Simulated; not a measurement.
# La2Co2O3Se2, r2SCAN +U: a self-consistent calculation at fixed positions

Program: an electronic-structure code (development build), plane waves with its own PAW datasets. The cell is strained, with displaced atoms. It was generated, and needn't be a real material.

## Input

Lengths are in Å, energies in eV and positions fractional. Keys for the starting density, mixing and convergence are left out.

```yaml
crystal:
  lattice:
    - [-0.122748, 4.047773, 0.130359]
    - [4.071956, -0.122748, -0.080198]
    - [2.156136, 1.66744, -9.276127]
  atoms:
    - { symbol: La, position: [0.683387, 0.70757, 0.649805] }
    - { symbol: La, position: [0.343344, 0.291557, 0.370785] }
    - { symbol: Co, position: [0.026492, 0.46451, 0.996599] }
    - { symbol: Co, position: [0.58031, 0.986676, 0.013603] }
    - { symbol: O, position: [0.202002, 0.715112, 0.505091] }
    - { symbol: O, position: [0.68859, 0.257565, 0.514385] }
    - { symbol: O, position: [0.48053, 0.542571, 0.993682] }
    - { symbol: Se, position: [0.108308, 0.095555, 0.82033] }
    - { symbol: Se, position: [0.92567, 0.958253, 0.189631] }
kpoints:
  mp_grid: { grid: [5, 5, 2], shift: [0.0, 0.5, 0.5] }
magnetization:
  spin_polarized: false
scf:
  occupations: { method: methfessel_paxton, width: 0.1847 }
  lower_state_search: "off"
hamiltonian:
  pseudopotentials: { kind: paw }
  xc: r2scan
  hubbard:
    projectors: all-electron-ortho-atomic
    sites: [{ species: Co, l: d, u_eff: 1.1 }]
basis:
  ecutwfc: 500
```

## Result

- Free energy: -35461.8360 eV per cell, -3940.2040 eV per atom (its zero depends on the PAW datasets)
- Energy extrapolated to zero smearing: -35461.8405 eV per cell
- Valence electrons: 106
- k-points at the start of the run: 25
- Spin: not polarised

Electrons near each atom are the smooth valence density's integral over a sphere (radii in Å: La 1.40, Co 1.39, O 0.95, Se 1.40). The spheres may overlap, only waves up to 11 Å⁻¹ are summed, and the values aren't ionic charges.

| Atom | Electrons |
|---|---|
| La 1 | 8.20 |
| La 2 | 8.34 |
| Co 3 | 16.82 |
| Co 4 | 16.71 |
| O 5 | 5.71 |
| O 6 | 5.78 |
| O 7 | 5.68 |
| Se 8 | 15.15 |
| Se 9 | 15.20 |

Eigenvalues of the Hubbard occupation matrices (for one spin):

- Co 3 3d: 0.31 0.67 0.94 0.97 0.98
- Co 4 3d: 0.33 0.64 0.95 0.97 0.98

Long-wave Fourier components of the smooth valence density, as its integral over the cell times exp(-iG·r), in electrons:

| h k l | d, Å | Re | Im |
|---|---|---|---|
| 0 0 1 | 9.282 | 26.6 | 0.32 |
| 0 0 2 | 4.641 | 24.7 | -1.32 |
| 0 1 1 | 4.001 | 8.95 | -5.63 |
| 1 0 0 | 3.996 | 11.7 | 1.90 |
| 0 1 0 | 3.941 | 13.6 | -4.62 |
| 1 0 1 | 3.894 | 14.0 | 2.78 |
| 1 0 -1 | 3.481 | 2.78 | 2.99 |
| 0 1 2 | 3.455 | -3.62 | -3.24 |
| 0 1 -1 | 3.342 | 4.68 | 1.84 |
| 1 0 2 | 3.288 | 2.94 | 4.48 |
| 0 0 3 | 3.094 | 6.60 | 0.36 |
| 1 -1 0 | 2.952 | 2.49 | 11.9 |
| 1 -1 -1 | 2.873 | -7.31 | 15.8 |
| 1 0 -2 | 2.821 | -30.5 | 1.53 |

This state isn't known to be the ground state.
